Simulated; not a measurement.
# TiZn7F16, PBE: a self-consistent calculation at fixed positions

Program: an electronic-structure code (development build), plane waves with its own PAW datasets. The cell is a crystal's, with a point defect. It was generated, and needn't be a real material.

## Input

Lengths are in Å, energies in eV and positions fractional. Keys for the starting density, mixing and convergence are left out.

```yaml
crystal:
  lattice:
    - [4.76851415, 4.76851415, 0.0]
    - [-4.76851415, 4.76851415, 0.0]
    - [0.0, 0.0, 6.29443867]
  atoms:
    - { symbol: Ti, position: [0.0, 0.0, 0.0], spin: 2.0 }
    - { symbol: Zn, position: [0.0, 0.0, 0.5] }
    - { symbol: Zn, position: [0.5, 0.5, 0.0] }
    - { symbol: Zn, position: [0.5, 0.5, 0.5] }
    - { symbol: Zn, position: [0.5, 0.0, 0.25] }
    - { symbol: Zn, position: [0.5, 0.0, 0.75] }
    - { symbol: Zn, position: [0.0, 0.5, 0.25] }
    - { symbol: Zn, position: [0.0, 0.5, 0.75] }
    - { symbol: F, position: [0.304, 0.0, 0.0] }
    - { symbol: F, position: [0.304, 0.0, 0.5] }
    - { symbol: F, position: [0.804, 0.5, 0.0] }
    - { symbol: F, position: [0.804, 0.5, 0.5] }
    - { symbol: F, position: [0.696, 0.0, 0.0] }
    - { symbol: F, position: [0.696, 0.0, 0.5] }
    - { symbol: F, position: [0.196, 0.5, 0.0] }
    - { symbol: F, position: [0.196, 0.5, 0.5] }
    - { symbol: F, position: [0.5, 0.696, 0.25] }
    - { symbol: F, position: [0.5, 0.696, 0.75] }
    - { symbol: F, position: [0.0, 0.196, 0.25] }
    - { symbol: F, position: [0.0, 0.196, 0.75] }
    - { symbol: F, position: [0.5, 0.304, 0.25] }
    - { symbol: F, position: [0.5, 0.304, 0.75] }
    - { symbol: F, position: [0.0, 0.804, 0.25] }
    - { symbol: F, position: [0.0, 0.804, 0.75] }
kpoints:
  mp_grid: { grid: [3, 3, 3], shift: [0.5, 0.5, 0.0] }
magnetization:
  spin_polarized: true
scf:
  occupations: { method: fermi_dirac }
hamiltonian:
  pseudopotentials: { kind: paw }
  xc: pbe
basis:
  ecutwfc: 420
```

## Result

- Free energy: -38678.7993 eV per cell, -1611.6166 eV per atom (its zero depends on the PAW datasets)
- Energy extrapolated to zero smearing: -38678.7314 eV per cell
- Valence electrons: 208
- k-points at the start of the run: 8
- Spin: collinear

Electrons near each atom are the smooth valence density's integral over a sphere (radii in Å: Ti 1.40, Zn 1.40, F 0.96). The spheres may overlap, only waves up to 11 Å⁻¹ are summed, and the values aren't ionic charges. The spin moments are the program's own, from other spheres that don't overlap.

| Atom | Electrons | Spin moment, μB |
|---|---|---|
| Ti 1 | 11.27 | 1.11 |
| Zn 2 | 11.50 | 0.01 |
| Zn 3 | 11.50 | 0.00 |
| Zn 4 | 11.51 | 0.00 |
| Zn 5 | 11.49 | 0.00 |
| Zn 6 | 11.49 | 0.00 |
| Zn 7 | 11.49 | 0.00 |
| Zn 8 | 11.49 | 0.00 |
| F 9 | 6.76 | 0.00 |
| F 10 | 6.74 | 0.00 |
| F 11 | 6.74 | 0.00 |
| F 12 | 6.74 | 0.00 |
| F 13 | 6.76 | 0.00 |
| F 14 | 6.74 | 0.00 |
| F 15 | 6.74 | 0.00 |
| F 16 | 6.74 | 0.00 |
| F 17 | 6.74 | 0.00 |
| F 18 | 6.74 | 0.00 |
| F 19 | 6.75 | 0.01 |
| F 20 | 6.75 | 0.01 |
| F 21 | 6.74 | 0.00 |
| F 22 | 6.74 | 0.00 |
| F 23 | 6.75 | 0.01 |
| F 24 | 6.75 | 0.01 |

Long-wave Fourier components of the smooth valence density, as its integral over the cell times exp(-iG·r), in electrons:

| h k l | d, Å | Re | Im |
|---|---|---|---|
| 1 0 0 | 6.744 | -0.41 | 0.00 |
| 0 1 0 | 6.744 | -0.44 | 0.00 |
| 0 0 1 | 6.294 | -0.47 | 0.00 |
| 1 -1 0 | 4.769 | -0.59 | 0.00 |
| 1 1 0 | 4.769 | -0.59 | 0.00 |
| 1 0 1 | 4.601 | -0.62 | 0.00 |
| 1 0 -1 | 4.601 | -0.62 | 0.00 |
| 0 1 1 | 4.601 | -0.70 | 0.00 |
| 0 1 -1 | 4.601 | -0.70 | 0.00 |
| 1 -1 1 | 3.801 | -0.80 | 0.00 |
| 1 -1 -1 | 3.801 | -0.80 | 0.00 |
| 1 1 1 | 3.801 | -0.80 | 0.00 |
| 1 1 -1 | 3.801 | -0.80 | 0.00 |
| 2 0 0 | 3.372 | 79.8 | 0.00 |

This state isn't known to be the ground state.
